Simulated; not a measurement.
# O2S2La2CuMn, revPBE with spin-orbit coupling: a self-consistent calculation at fixed positions

Program: an electronic-structure code (development build), plane waves with its own PAW datasets. The cell is a crystal's, with a point defect. It was generated, and needn't be a real material.

## Input

Lengths are in Å, energies in eV and positions fractional. Keys for the starting density, mixing and convergence are left out.

```yaml
crystal:
  lattice:
    - [4.051191, -0.045401, 0.051201]
    - [-0.045401, 3.944929, -0.030237]
    - [0.109127, -0.064446, 8.466175]
  atoms:
    - { symbol: O, position: [0.235748, 0.774796, 0.013063] }
    - { symbol: O, position: [0.745076, 0.243509, 0.992682] }
    - { symbol: S, position: [0.243038, 0.254852, 0.646822] }
    - { symbol: S, position: [0.720642, 0.767284, 0.347516] }
    - { symbol: La, position: [0.276343, 0.247544, 0.124895] }
    - { symbol: La, position: [0.793328, 0.737639, 0.849847] }
    - { symbol: Cu, position: [0.290137, 0.71753, 0.501604], spin: 1, spin_axis: [0.82253, -0.16684, 0.54369] }
    - { symbol: Mn, position: [0.743807, 0.230568, 0.489713], spin: 4.5, spin_axis: [0.82253, -0.16684, 0.54369] }
kpoints:
  mp_grid: { grid: [5, 5, 2], shift: [0.0, 0.0, 0.0] }
magnetization:
  noncollinear: true
  spin_orbit: true
scf:
  occupations: { method: fermi_dirac, width: 0.0102 }
hamiltonian:
  pseudopotentials: { kind: paw_fr }
  xc: revpbe
basis:
  ecutwfc: 420
```

## Result

- Free energy: -26012.2336 eV per cell, -3251.5292 eV per atom (its zero depends on the PAW datasets)
- Energy extrapolated to zero smearing: -26012.2330 eV per cell
- Valence electrons: 80
- k-points at the start of the run: 50
- Spin: spinor wavefunctions
- Total spin moment of the cell: about (3.7, -1.3, -0.7) μB

Electrons near each atom are the smooth valence density's integral over a sphere (radii in Å: O 0.95, S 1.32, La 1.40, Cu 1.40, Mn 1.40). The spheres may overlap, only waves up to 11 Å⁻¹ are summed, and the values aren't ionic charges. The spin moments are the program's own, under a smooth weight round each atom that overlaps its neighbours', so an atom can show some of a neighbour's spin and they needn't add up to the total.

| Atom | Electrons | Spin moment (x, y, z), μB |
|---|---|---|
| O 1 | 5.81 | 0.00, 0.00, 0.00 |
| O 2 | 5.78 | 0.00, 0.00, 0.00 |
| S 3 | 5.55 | 0.10, -0.04, -0.02 |
| S 4 | 5.63 | 0.16, -0.06, -0.03 |
| La 5 | 8.56 | 0.00, 0.00, 0.00 |
| La 6 | 8.34 | -0.01, 0.00, 0.00 |
| Cu 7 | 18.89 | 0.10, -0.04, -0.02 |
| Mn 8 | 14.61 | 3.02, -1.05, -0.58 |

Long-wave Fourier components of the smooth valence density, as its integral over the cell times exp(-iG·r), in electrons:

| h k l | d, Å | Re | Im |
|---|---|---|---|
| 0 0 1 | 8.463 | -15.0 | -0.11 |
| 0 0 2 | 4.232 | 34.7 | 0.43 |
| 1 0 0 | 4.049 | -4.13 | -3.86 |
| 0 1 0 | 3.944 | -0.87 | 3.79 |
| 1 0 1 | 3.689 | 3.04 | 5.55 |
| 1 0 -1 | 3.617 | 7.26 | 0.70 |
| 0 1 -1 | 3.595 | 5.14 | -3.62 |
| 0 1 1 | 3.555 | -0.26 | -5.56 |
| 1 0 2 | 2.963 | -19.2 | -3.99 |
| 0 1 -2 | 2.907 | 8.74 | 2.44 |
| 1 0 -2 | 2.889 | 10.7 | -6.00 |
| 0 1 2 | 2.864 | -9.96 | 2.72 |
| 1 -1 0 | 2.857 | -19.6 | 5.07 |
| 0 0 3 | 2.821 | -16.9 | -3.22 |

This state isn't known to be the ground state.
